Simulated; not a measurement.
# OsFe, r2SCAN: a self-consistent calculation at fixed positions

Program: an electronic-structure code (development build), plane waves with its own PAW datasets. The cell is a known structure type with other elements put in, then strained and with its atoms displaced. It was generated, and needn't be a real material.

## Input

Lengths are in Å, energies in eV and positions fractional. Keys for the starting density, mixing and convergence are left out.

```yaml
crystal:
  lattice:
    - [3.005303, -0.041924, 0.031487]
    - [-0.041924, 2.979122, 0.005839]
    - [0.031487, 0.005839, 3.00335]
  atoms:
    - { symbol: Os, position: [0.524403, 0.530963, 0.473708] }
    - { symbol: Fe, position: [0.99883, 0.013814, 0.967566] }
kpoints:
  mp_grid: { grid: [6, 6, 6], shift: [0.5, 0.5, 0.0] }
magnetization:
  spin_polarized: false
scf:
  occupations: { method: gaussian, width: 0.038 }
  lower_state_search: "off"
hamiltonian:
  pseudopotentials: { kind: paw }
  xc: r2scan
basis:
  ecutwfc: 500
```

## Result

- Free energy: -15881.6336 eV per cell, -7940.8168 eV per atom (its zero depends on the PAW datasets)
- Energy extrapolated to zero smearing: -15881.6314 eV per cell
- Valence electrons: 32
- k-points at the start of the run: 108
- Spin: not polarised

Electrons near each atom are the smooth valence density's integral over a sphere (radii in Å: Os 1.40, Fe 1.40). The spheres may overlap, only waves up to 11 Å⁻¹ are summed, and the values aren't ionic charges.

| Atom | Electrons |
|---|---|
| Os 1 | 14.88 |
| Fe 2 | 16.10 |

Long-wave Fourier components of the smooth valence density, as its integral over the cell times exp(-iG·r), in electrons:

| h k l | d, Å | Re | Im |
|---|---|---|---|
| 1 0 0 | 3.004 | 2.51 | 1.49 |
| 0 0 1 | 3.003 | 2.28 | 0.83 |
| 0 1 0 | 2.978 | 2.56 | 0.76 |
| 1 0 1 | 2.146 | 14.5 | 1.94 |
| 1 -1 0 | 2.145 | 14.6 | 1.08 |
| 0 1 1 | 2.119 | 14.4 | 0.87 |
| 0 1 -1 | 2.110 | 13.6 | -4.48 |
| 1 0 -1 | 2.102 | 13.8 | -3.44 |
| 1 1 0 | 2.086 | 13.8 | -2.54 |
| 1 -1 1 | 1.756 | 3.13 | 1.33 |
| 1 -1 -1 | 1.736 | 3.35 | -0.31 |
| 1 1 1 | 1.728 | 3.37 | 1.56 |
| 1 1 -1 | 1.699 | 3.55 | -0.18 |
| 2 0 0 | 1.502 | 8.37 | -0.68 |

This state isn't known to be the ground state.
